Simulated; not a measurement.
# FeNLi, PBE0: a self-consistent calculation at fixed positions

Program: an electronic-structure code (development build), plane waves with its own PAW datasets. The cell is a known structure type with other elements put in, at an estimated volume. It was generated, and needn't be a real material.

## Input

Lengths are in Å, energies in eV and positions fractional. Keys for the starting density, mixing and convergence are left out.

```yaml
crystal:
  lattice:
    - [1.87258, 3.243401, 0.0]
    - [-1.87258, 3.243401, 0.0]
    - [0.0, 0.0, 3.527906]
  atoms:
    - { symbol: Fe, position: [0.6667, 0.6666, 0.0], spin: 4.0 }
    - { symbol: "N", position: [0.6667, 0.6666, 0.5], spin: 0.0 }
    - { symbol: Li, position: [0.0, 0.0, 0.5], spin: 0.0 }
kpoints:
  mp_grid: { grid: [6, 6, 5], shift: [0, 0, 0] }
magnetization:
  spin_polarized: true
scf:
  occupations: { method: fermi_dirac }
hamiltonian:
  pseudopotentials: { kind: paw }
  xc: pbe0
basis:
  ecutwfc: 420
```

## Result

- Free energy: -5067.7147 eV per cell, -1689.2382 eV per atom (its zero depends on the PAW datasets)
- Energy extrapolated to zero smearing: -5067.7124 eV per cell
- Valence electrons: 24
- k-points at the start of the run: 39
- Spin: collinear
- Total spin moment of the cell: about 3.0 μB

Electrons near each atom are the smooth valence density's integral over a sphere (radii in Å: Fe 1.40, N 1.02, Li 1.40). The spheres may overlap, only waves up to 11 Å⁻¹ are summed, and the values aren't ionic charges. The spin moments are the program's own, from other spheres that don't overlap.

| Atom | Electrons | Spin moment, μB |
|---|---|---|
| Fe 1 | 16.24 | 2.59 |
| N 2 | 5.03 | -0.17 |
| Li 3 | 3.01 | 0.00 |

Long-wave Fourier components of the smooth valence density, as its integral over the cell times exp(-iG·r), in electrons:

| h k l | d, Å | Re | Im |
|---|---|---|---|
| 0 0 1 | 3.528 | 6.29 | 0.00 |
| 0 1 0 | 3.243 | -5.82 | 13.4 |
| 1 0 0 | 3.243 | -5.81 | 13.4 |
| 1 1 0 | 3.243 | -5.81 | -13.4 |
| 0 1 1 | 2.388 | -5.19 | 6.14 |
| 0 1 -1 | 2.388 | -5.19 | 6.14 |
| 1 0 1 | 2.388 | -5.17 | 6.11 |
| 1 0 -1 | 2.388 | -5.17 | 6.11 |
| 1 1 1 | 2.388 | -5.17 | -6.11 |
| 1 1 -1 | 2.388 | -5.17 | -6.11 |
| 1 2 0 | 1.873 | 11.1 | 0.01 |
| 1 -1 0 | 1.873 | 11.0 | -0.01 |
| 2 1 0 | 1.873 | 11.2 | 0.00 |
| 0 0 2 | 1.764 | 10.3 | 0.00 |

This state isn't known to be the ground state. A hybrid can settle in a wrong state on a partly filled d or f shell, so these values are doubtful.
